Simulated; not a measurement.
# NbF3K, PBE: a self-consistent calculation at fixed positions

Program: an electronic-structure code (development build), plane waves with its own PAW datasets. The cell is a slab in vacuum. It was generated, and needn't be a real material.

## Input

Lengths are in Å, energies in eV and positions fractional. Keys for the starting density, mixing and convergence are left out.

```yaml
crystal:
  lattice:
    - [4.154897, 0.0, 0.0]
    - [0.39547, 4.194336, 0.0]
    - [0.0, 0.0, 12.482079]
  atoms:
    - { symbol: Nb, position: [0.482507, 0.505513, 0.085963] }
    - { symbol: F, position: [0.493949, 0.011574, 0.08524] }
    - { symbol: F, position: [0.453122, 0.500824, 0.24883] }
    - { symbol: F, position: [0.989755, 0.508937, 0.082982] }
    - { symbol: K, position: [0.956722, 0.013437, 0.248352] }
kpoints:
  mp_grid: { grid: [4, 4, 1], shift: [0.5, 0.5, 0.0] }
magnetization:
  spin_polarized: false
scf:
  occupations: { method: fermi_dirac }
  lower_state_search: "off"
hamiltonian:
  pseudopotentials: { kind: paw }
  xc: pbe
basis:
  ecutwfc: 420
```

## Result

- Free energy: -8516.4127 eV per cell, -1703.2825 eV per atom (its zero depends on the PAW datasets)
- Energy extrapolated to zero smearing: -8516.3348 eV per cell
- Valence electrons: 43
- k-points at the start of the run: 8
- Spin: not polarised

Electrons near each atom are the smooth valence density's integral over a sphere (radii in Å: Nb 1.40, F 0.96, K 1.40). The spheres may overlap, only waves up to 11 Å⁻¹ are summed, and the values aren't ionic charges.

| Atom | Electrons |
|---|---|
| Nb 1 | 11.55 |
| F 2 | 6.73 |
| F 3 | 6.71 |
| F 4 | 6.74 |
| K 5 | 7.82 |

Long-wave Fourier components of the smooth valence density, as its integral over the cell times exp(-iG·r), in electrons:

| h k l | d, Å | Re | Im |
|---|---|---|---|
| 0 0 1 | 12.482 | 22.7 | -28.8 |
| 0 0 2 | 6.241 | -2.63 | -21.4 |
| 0 1 0 | 4.194 | -8.90 | -0.30 |
| 0 0 3 | 4.161 | -1.01 | -8.64 |
| 1 0 0 | 4.137 | -8.74 | -0.94 |
| 0 1 1 | 3.976 | -7.75 | 4.62 |
| 0 1 -1 | 3.976 | -6.96 | -4.29 |
| 1 0 1 | 3.926 | -7.72 | 3.85 |
| 1 0 -1 | 3.926 | -6.65 | -5.17 |
| 0 1 2 | 3.481 | -3.39 | 7.32 |
| 0 1 -2 | 3.481 | -3.67 | -6.25 |
| 1 0 2 | 3.448 | -3.83 | 6.73 |
| 1 0 -2 | 3.448 | -2.67 | -7.02 |
| 0 0 4 | 3.120 | 1.17 | -15.0 |

This state isn't known to be the ground state.
